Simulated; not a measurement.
# La2Zn4, a composed functional: a self-consistent calculation at fixed positions

Program: an electronic-structure code (development build), plane waves with its own PAW datasets. The cell is a known structure type with other elements put in, then strained and with its atoms displaced. It was generated, and needn't be a real material.

## Input

Lengths are in Å, energies in eV and positions fractional. Keys for the starting density, mixing and convergence are left out.

```yaml
crystal:
  lattice:
    - [-0.014657, 3.911086, 3.870127]
    - [3.850159, -0.018425, 3.873895]
    - [3.908386, 3.973081, -0.076652]
  atoms:
    - { symbol: La, position: [0.000365, 0.990518, 0.002433] }
    - { symbol: La, position: [0.28727, 0.228844, 0.263828] }
    - { symbol: Zn, position: [0.622389, 0.617907, 0.643983] }
    - { symbol: Zn, position: [0.129703, 0.647456, 0.610015] }
    - { symbol: Zn, position: [0.606914, 0.63184, 0.115232] }
    - { symbol: Zn, position: [0.641339, 0.143225, 0.63772] }
kpoints:
  mp_grid: { grid: [4, 4, 4], shift: [0.0, 0.0, 0.5] }
magnetization:
  spin_polarized: false
scf:
  occupations: { method: fermi_dirac }
  lower_state_search: "off"
hamiltonian:
  pseudopotentials: { kind: paw }
  xc: { exchange: r2scan, correlation: pbesol }
basis:
  ecutwfc: 500
```

## Result

- Free energy: -25873.6668 eV per cell, -4312.2778 eV per atom (its zero depends on the PAW datasets)
- Energy extrapolated to zero smearing: -25873.6193 eV per cell
- Valence electrons: 70
- k-points at the start of the run: 32
- Spin: not polarised

Electrons near each atom are the smooth valence density's integral over a sphere (radii in Å: La 1.40, Zn 1.40). The spheres may overlap, only waves up to 11 Å⁻¹ are summed, and the values aren't ionic charges.

| Atom | Electrons |
|---|---|
| La 1 | 8.34 |
| La 2 | 8.36 |
| Zn 3 | 11.40 |
| Zn 4 | 11.34 |
| Zn 5 | 11.38 |
| Zn 6 | 11.37 |

Long-wave Fourier components of the smooth valence density, as its integral over the cell times exp(-iG·r), in electrons:

| h k l | d, Å | Re | Im |
|---|---|---|---|
| 0 0 1 | 4.597 | -6.87 | 8.59 |
| 0 1 0 | 4.506 | -6.48 | 8.19 |
| 1 0 0 | 4.502 | -9.51 | 7.29 |
| 1 1 1 | 4.479 | -7.23 | -5.76 |
| 1 0 1 | 3.950 | -4.79 | 1.86 |
| 1 1 0 | 3.909 | 5.04 | 0.61 |
| 0 1 1 | 3.886 | 0.51 | -0.15 |
| 0 1 -1 | 2.807 | 6.53 | 1.56 |
| 1 1 2 | 2.785 | 6.36 | -3.83 |
| 1 0 -1 | 2.782 | 6.73 | 1.03 |
| 1 -1 0 | 2.755 | 6.34 | -1.37 |
| 2 1 1 | 2.751 | 5.47 | -1.22 |
| 1 2 1 | 2.731 | 6.93 | 2.47 |
| 1 0 2 | 2.401 | 15.6 | 10.1 |

This state isn't known to be the ground state.
